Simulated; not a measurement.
# Ru2CeF2, r2SCAN: a self-consistent calculation at fixed positions

Program: an electronic-structure code (development build), plane waves with its own PAW datasets. The cell is a known structure type with other elements put in, then strained and with its atoms displaced. It was generated, and needn't be a real material.

## Input

Lengths are in Å, energies in eV and positions fractional. Keys for the starting density, mixing and convergence are left out.

```yaml
crystal:
  lattice:
    - [-0.083985, 4.102724, -0.006597]
    - [4.218546, -0.083985, -0.039743]
    - [2.112776, 2.016922, -4.885724]
  atoms:
    - { symbol: Ru, position: [0.72664, 0.230441, 0.505806] }
    - { symbol: Ru, position: [0.240652, 0.724376, 0.537305] }
    - { symbol: Ce, position: [0.044725, 0.033626, 0.001553] }
    - { symbol: F, position: [0.370768, 0.395104, 0.240058] }
    - { symbol: F, position: [0.583021, 0.573317, 0.789569] }
kpoints:
  mp_grid: { grid: [5, 5, 4], shift: [0.0, 0.5, 0.0] }
magnetization:
  spin_polarized: false
scf:
  occupations: { method: methfessel_paxton, width: 0.0126 }
  lower_state_search: standard
hamiltonian:
  pseudopotentials: { kind: paw }
  xc: r2scan
basis:
  ecutwfc: 500
```

## Result

- Free energy: -19986.8026 eV per cell, -3997.3605 eV per atom (its zero depends on the PAW datasets)
- Energy extrapolated to zero smearing: -19986.8025 eV per cell
- Valence electrons: 58
- k-points at the start of the run: 51
- Spin: not polarised

Electrons near each atom are the smooth valence density's integral over a sphere (radii in Å: Ru 1.40, Ce 1.40, F 0.96). The spheres may overlap, only waves up to 11 Å⁻¹ are summed, and the values aren't ionic charges.

| Atom | Electrons |
|---|---|
| Ru 1 | 14.85 |
| Ru 2 | 14.86 |
| Ce 3 | 9.25 |
| F 4 | 6.67 |
| F 5 | 6.68 |

Long-wave Fourier components of the smooth valence density, as its integral over the cell times exp(-iG·r), in electrons:

| h k l | d, Å | Re | Im |
|---|---|---|---|
| 0 0 1 | 4.862 | -15.9 | 3.27 |
| 0 1 1 | 3.894 | -3.51 | -1.45 |
| 0 1 0 | 3.841 | -4.29 | -2.46 |
| 1 0 1 | 3.783 | 0.60 | -2.36 |
| 1 0 0 | 3.773 | -4.27 | -3.25 |
| 1 -1 0 | 3.000 | -3.83 | 0.93 |
| 1 1 1 | 2.881 | -4.24 | -2.55 |
| 0 1 2 | 2.593 | 12.5 | -1.64 |
| 1 -1 -1 | 2.566 | 20.3 | 1.49 |
| 1 0 2 | 2.547 | 4.52 | -0.48 |
| 0 1 -1 | 2.546 | 8.55 | 0.55 |
| 1 -1 1 | 2.541 | 21.7 | -3.21 |
| 1 0 -1 | 2.538 | 6.74 | 0.01 |
| 1 1 2 | 2.496 | 18.1 | -2.05 |

This state isn't known to be the ground state.
